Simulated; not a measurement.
# Hg2Nd2Cs2Se6, PBE: a self-consistent calculation at fixed positions

Program: an electronic-structure code (development build), plane waves with its own PAW datasets. The cell is disordered. It was generated, and needn't be a real material.

## Input

Lengths are in Å, energies in eV and positions fractional. Keys for the starting density, mixing and convergence are left out.

```yaml
crystal:
  lattice:
    - [7.448145, 0.776789, -0.333461]
    - [0.063191, 8.318081, 0.059854]
    - [0.36102, 0.320921, 6.333395]
  atoms:
    - { symbol: Hg, position: [0.984628, 0.515046, 0.246885] }
    - { symbol: Hg, position: [0.842795, 0.425676, 0.818359] }
    - { symbol: Nd, position: [0.555665, 0.604052, 0.255807] }
    - { symbol: Nd, position: [0.498478, 0.256987, 0.574476] }
    - { symbol: Cs, position: [0.235316, 0.634204, 0.775083] }
    - { symbol: Cs, position: [0.743528, 0.885611, 0.836273] }
    - { symbol: Se, position: [0.40492, 0.924765, 0.455783] }
    - { symbol: Se, position: [0.185441, 0.220351, 0.258555] }
    - { symbol: Se, position: [0.914667, 0.036387, 0.287668] }
    - { symbol: Se, position: [0.159922, 0.783525, 0.263376] }
    - { symbol: Se, position: [0.659089, 0.242974, 0.105201] }
    - { symbol: Se, position: [0.02336, 0.16136, 0.636212] }
kpoints:
  mp_grid: { grid: [3, 2, 3], shift: [0.5, 0.0, 0.0] }
magnetization:
  spin_polarized: false
scf:
  occupations: { method: fermi_dirac }
  lower_state_search: "off"
hamiltonian:
  pseudopotentials: { kind: paw }
  xc: pbe
basis:
  ecutwfc: 420
```

## Result

- Free energy: -86444.3684 eV per cell, -7203.6974 eV per atom (its zero depends on the PAW datasets)
- Energy extrapolated to zero smearing: -86443.5802 eV per cell
- Valence electrons: 182
- k-points at the start of the run: 10
- Spin: not polarised

Electrons near each atom are the smooth valence density's integral over a sphere (radii in Å: Hg 1.40, Nd 1.40, Cs 1.40, Se 1.40). The spheres may overlap, only waves up to 11 Å⁻¹ are summed, and the values aren't ionic charges.

| Atom | Electrons |
|---|---|
| Hg 1 | 18.59 |
| Hg 2 | 18.57 |
| Nd 3 | 11.50 |
| Nd 4 | 11.48 |
| Cs 5 | 6.70 |
| Cs 6 | 6.70 |
| Se 7 | 14.97 |
| Se 8 | 14.85 |
| Se 9 | 14.87 |
| Se 10 | 14.96 |
| Se 11 | 14.93 |
| Se 12 | 14.86 |

Long-wave Fourier components of the smooth valence density, as its integral over the cell times exp(-iG·r), in electrons:

| h k l | d, Å | Re | Im |
|---|---|---|---|
| 0 1 0 | 8.254 | -2.11 | -25.4 |
| 1 0 0 | 7.449 | 26.6 | 4.45 |
| 0 0 1 | 6.341 | -15.7 | -40.5 |
| 1 1 0 | 5.860 | 12.3 | -22.5 |
| 1 -1 0 | 5.250 | -25.2 | -6.11 |
| 0 1 1 | 5.172 | -13.3 | -6.25 |
| 0 1 -1 | 4.896 | -34.0 | 4.97 |
| 1 0 1 | 4.855 | -11.4 | 16.5 |
| 1 0 -1 | 4.802 | 23.5 | 34.3 |
| 1 1 1 | 4.412 | 12.2 | 7.38 |
| 1 1 -1 | 4.203 | -2.59 | 16.5 |
| 0 2 0 | 4.127 | -5.16 | -5.61 |
| 1 -1 -1 | 4.101 | -4.83 | -2.41 |
| 1 -1 1 | 3.989 | -14.1 | -6.80 |

This state isn't known to be the ground state.
